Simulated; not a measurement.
# SrVO3, r2SCAN +U: a self-consistent calculation at fixed positions

Program: an electronic-structure code (development build), plane waves with its own PAW datasets. The cell is strained, with displaced atoms. It was generated, and needn't be a real material.

## Input

Lengths are in Å, energies in eV and positions fractional. Keys for the starting density, mixing and convergence are left out.

```yaml
crystal:
  lattice:
    - [3.733338, 0.000536, 0.004508]
    - [0.000536, 3.745543, 0.018089]
    - [0.004508, 0.018089, 3.733321]
  atoms:
    - { symbol: Sr, position: [0.506532, 0.502297, 0.523212], spin: 0.0 }
    - { symbol: V, position: [0.001311, 0.001852, 0.005421], spin: 2.0 }
    - { symbol: O, position: [0.491781, 0.011263, 0.001063], spin: 0.0 }
    - { symbol: O, position: [0.983471, 0.504382, 0.008451], spin: 0.0 }
    - { symbol: O, position: [0.987953, 0.996766, 0.501403], spin: 0.0 }
kpoints:
  mp_grid: { grid: [5, 5, 5], shift: [0.5, 0.5, 0.5] }
magnetization:
  spin_polarized: true
scf:
  occupations: { method: methfessel_paxton, width: 0.0276 }
hamiltonian:
  pseudopotentials: { kind: paw }
  xc: r2scan
  hubbard:
    projectors: all-electron-ortho-atomic
    sites: [{ species: V, l: d, u_eff: 1.04 }]
basis:
  ecutwfc: 500
```

## Result

- Free energy: -8183.9389 eV per cell, -1636.7878 eV per atom (its zero depends on the PAW datasets)
- Energy extrapolated to zero smearing: -8183.9389 eV per cell
- Valence electrons: 41
- k-points at the start of the run: 63
- Spin: collinear
- Total spin moment of the cell: about 1.0 μB

Electrons near each atom are the smooth valence density's integral over a sphere (radii in Å: Sr 1.40, V 1.40, O 0.95). The spheres may overlap, only waves up to 11 Å⁻¹ are summed, and the values aren't ionic charges. The spin moments are the program's own, from other spheres that don't overlap.

| Atom | Electrons | Spin moment, μB |
|---|---|---|
| Sr 1 | 8.17 | 0.00 |
| V 2 | 14.08 | 0.79 |
| O 3 | 5.86 | -0.03 |
| O 4 | 5.85 | -0.02 |
| O 5 | 5.85 | -0.03 |

Eigenvalues of the Hubbard occupation matrices (spin up; spin down):

- V 2 3d: 0.32 0.33 0.38 0.47 0.70; 0.16 0.17 0.18 0.30 0.30

Long-wave Fourier components of the smooth valence density, as its integral over the cell times exp(-iG·r), in electrons:

| h k l | d, Å | Re | Im |
|---|---|---|---|
| 0 1 0 | 3.745 | 8.53 | -0.14 |
| 1 0 0 | 3.733 | 8.55 | 0.81 |
| 0 0 1 | 3.733 | 8.63 | 0.28 |
| 0 1 1 | 2.657 | 7.19 | -1.01 |
| 1 1 0 | 2.644 | 7.19 | -0.21 |
| 1 -1 0 | 2.644 | 7.27 | -0.91 |
| 1 0 1 | 2.643 | 7.18 | -1.31 |
| 1 0 -1 | 2.637 | 7.11 | 0.65 |
| 0 1 -1 | 2.631 | 7.12 | 0.19 |
| 1 1 1 | 2.167 | -6.76 | -0.08 |
| 1 -1 -1 | 2.163 | -6.71 | -1.39 |
| 1 -1 1 | 2.152 | -6.67 | -0.55 |
| 1 1 -1 | 2.149 | -6.69 | -0.91 |
| 0 2 0 | 1.873 | 15.4 | -0.61 |

This state isn't known to be the ground state.
